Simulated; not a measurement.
# Hg2Cs2Y2N6, a composed functional: a self-consistent calculation at fixed positions

Program: an electronic-structure code (development build), plane waves with its own PAW datasets. The cell is a known structure type with other elements put in, then strained and with its atoms displaced. It was generated, and needn't be a real material.

## Input

Lengths are in Å, energies in eV and positions fractional. Keys for the starting density, mixing and convergence are left out.

```yaml
crystal:
  lattice:
    - [3.719921, -0.062108, 0.007312]
    - [1.976445, -6.93562, 0.06933]
    - [-0.019043, 0.091195, -10.432005]
  atoms:
    - { symbol: Hg, position: [0.448097, 0.098876, 0.752906] }
    - { symbol: Hg, position: [0.540127, 0.906092, 0.244093] }
    - { symbol: Cs, position: [0.74433, 0.512795, 0.744642] }
    - { symbol: Cs, position: [0.258811, 0.480958, 0.252985] }
    - { symbol: "Y", position: [0.002842, 0.002978, 0.998972] }
    - { symbol: "Y", position: [0.009896, 0.99283, 0.500095] }
    - { symbol: "N", position: [0.36184, 0.246641, 0.962252] }
    - { symbol: "N", position: [0.624432, 0.752761, 0.461343] }
    - { symbol: "N", position: [0.627353, 0.754314, 0.044628] }
    - { symbol: "N", position: [0.387683, 0.256493, 0.540796] }
    - { symbol: "N", position: [0.062982, 0.879796, 0.748586] }
    - { symbol: "N", position: [0.942206, 0.121535, 0.248326] }
kpoints:
  mp_grid: { grid: [5, 3, 2], shift: [0.0, 0.0, 0.5] }
magnetization:
  spin_polarized: false
scf:
  occupations: { method: fermi_dirac }
  lower_state_search: "off"
hamiltonian:
  pseudopotentials: { kind: paw }
  xc:
    exchange: { pbe: { weight: 1.0, kappa: 1.094, mu: 0.1332 } }
    correlation: lda
basis:
  ecutwfc: 420
```

## Result

- Free energy: -48815.3669 eV per cell, -4067.9472 eV per atom (its zero depends on the PAW datasets)
- Energy extrapolated to zero smearing: -48815.0886 eV per cell
- Valence electrons: 110
- k-points at the start of the run: 15
- Spin: not polarised

Electrons near each atom are the smooth valence density's integral over a sphere (radii in Å: Hg 1.40, Cs 1.40, Y 1.40, N 1.02). The spheres may overlap, only waves up to 11 Å⁻¹ are summed, and the values aren't ionic charges.

| Atom | Electrons |
|---|---|
| Hg 1 | 18.61 |
| Hg 2 | 18.63 |
| Cs 3 | 6.72 |
| Cs 4 | 6.72 |
| Y 5 | 8.76 |
| Y 6 | 8.75 |
| N 7 | 4.45 |
| N 8 | 4.45 |
| N 9 | 4.46 |
| N 10 | 4.41 |
| N 11 | 4.47 |
| N 12 | 4.47 |

Long-wave Fourier components of the smooth valence density, as its integral over the cell times exp(-iG·r), in electrons:

| h k l | d, Å | Re | Im |
|---|---|---|---|
| 0 0 1 | 10.431 | 0.61 | -0.06 |
| 0 1 0 | 6.901 | 40.8 | -0.52 |
| 0 1 -1 | 5.804 | -15.3 | -0.22 |
| 0 1 1 | 5.708 | 18.1 | -0.82 |
| 0 0 2 | 5.215 | -22.5 | -1.33 |
| 0 1 -2 | 4.198 | -8.46 | 0.99 |
| 0 1 2 | 4.125 | -6.30 | 0.41 |
| 1 1 0 | 3.621 | -18.8 | -0.91 |
| 1 0 0 | 3.561 | -18.7 | -1.57 |
| 0 0 3 | 3.477 | -1.85 | -0.18 |
| 0 2 0 | 3.450 | 14.5 | 0.79 |
| 1 1 -1 | 3.429 | 5.01 | -0.75 |
| 1 1 1 | 3.412 | -7.72 | -0.51 |
| 1 0 1 | 3.371 | 5.52 | 0.27 |

This state isn't known to be the ground state.
